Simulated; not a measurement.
# Ni4Ce4Si4, PBE: a self-consistent calculation at fixed positions

Program: an electronic-structure code (development build), plane waves with its own PAW datasets. The cell is a known structure type with other elements put in, at an estimated volume. It was generated, and needn't be a real material.

## Input

Lengths are in Å, energies in eV and positions fractional. Keys for the starting density, mixing and convergence are left out.

```yaml
crystal:
  lattice:
    - [7.206755, 0.0, 0.0]
    - [0.0, 4.398966, 0.0]
    - [0.0, 0.0, 7.243158]
  atoms:
    - { symbol: Ni, position: [0.8139, 0.25, 0.6097] }
    - { symbol: Ni, position: [0.6861, 0.75, 0.1097] }
    - { symbol: Ni, position: [0.3139, 0.25, 0.8903] }
    - { symbol: Ni, position: [0.1861, 0.75, 0.3903] }
    - { symbol: Ce, position: [0.0115, 0.25, 0.1922] }
    - { symbol: Ce, position: [0.4885, 0.75, 0.6922] }
    - { symbol: Ce, position: [0.5115, 0.25, 0.3078] }
    - { symbol: Ce, position: [0.9885, 0.75, 0.8078] }
    - { symbol: Si, position: [0.1959, 0.25, 0.5691] }
    - { symbol: Si, position: [0.3041, 0.75, 0.0691] }
    - { symbol: Si, position: [0.6959, 0.25, 0.9309] }
    - { symbol: Si, position: [0.8041, 0.75, 0.4309] }
kpoints:
  mp_grid: { grid: [3, 4, 3], shift: [0.5, 0.5, 0.0] }
magnetization:
  spin_polarized: false
scf:
  occupations: { method: fermi_dirac }
  lower_state_search: "off"
hamiltonian:
  pseudopotentials: { kind: paw }
  xc: pbe
basis:
  ecutwfc: 420
```

## Result

- Free energy: -52212.6801 eV per cell, -4351.0567 eV per atom (its zero depends on the PAW datasets)
- Energy extrapolated to zero smearing: -52212.3672 eV per cell
- Valence electrons: 136
- k-points at the start of the run: 8
- Spin: not polarised

Electrons near each atom are the smooth valence density's integral over a sphere (radii in Å: Ni 1.38, Ce 1.40, Si 1.40). The spheres may overlap, only waves up to 11 Å⁻¹ are summed, and the values aren't ionic charges.

| Atom | Electrons |
|---|---|
| Ni 1 | 17.63 |
| Ni 2 | 17.63 |
| Ni 3 | 17.63 |
| Ni 4 | 17.63 |
| Ce 5 | 9.38 |
| Ce 6 | 9.38 |
| Ce 7 | 9.38 |
| Ce 8 | 9.38 |
| Si 9 | 3.36 |
| Si 10 | 3.36 |
| Si 11 | 3.36 |
| Si 12 | 3.36 |

Long-wave Fourier components of the smooth valence density, as the integral over the cell of the density times exp(-iG·r), in electrons:

| h k l | d, Å | Re | Im |
|---|---|---|---|
| 1 0 1 | 5.109 | -11.0 | 0.00 |
| 1 0 -1 | 5.109 | -11.0 | 0.00 |
| 0 1 1 | 3.760 | 17.6 | 0.00 |
| 0 1 -1 | 3.760 | -17.6 | 0.00 |
| 0 0 2 | 3.622 | -2.44 | 0.00 |
| 2 0 0 | 3.603 | -22.6 | 0.00 |
| 1 1 1 | 3.333 | -36.2 | 0.00 |
| 1 1 -1 | 3.333 | -36.2 | 0.00 |
| 1 -1 1 | 3.333 | 36.2 | 0.00 |
| 1 -1 -1 | 3.333 | 36.2 | 0.00 |
| 1 0 2 | 3.236 | 46.3 | 0.00 |
| 1 0 -2 | 3.236 | -46.3 | 0.00 |
| 2 0 1 | 3.226 | -27.2 | 0.00 |
| 2 0 -1 | 3.226 | 27.2 | 0.00 |

This state isn't known to be the ground state. Spin polarisation was switched off, and a magnetic state may lie much lower.
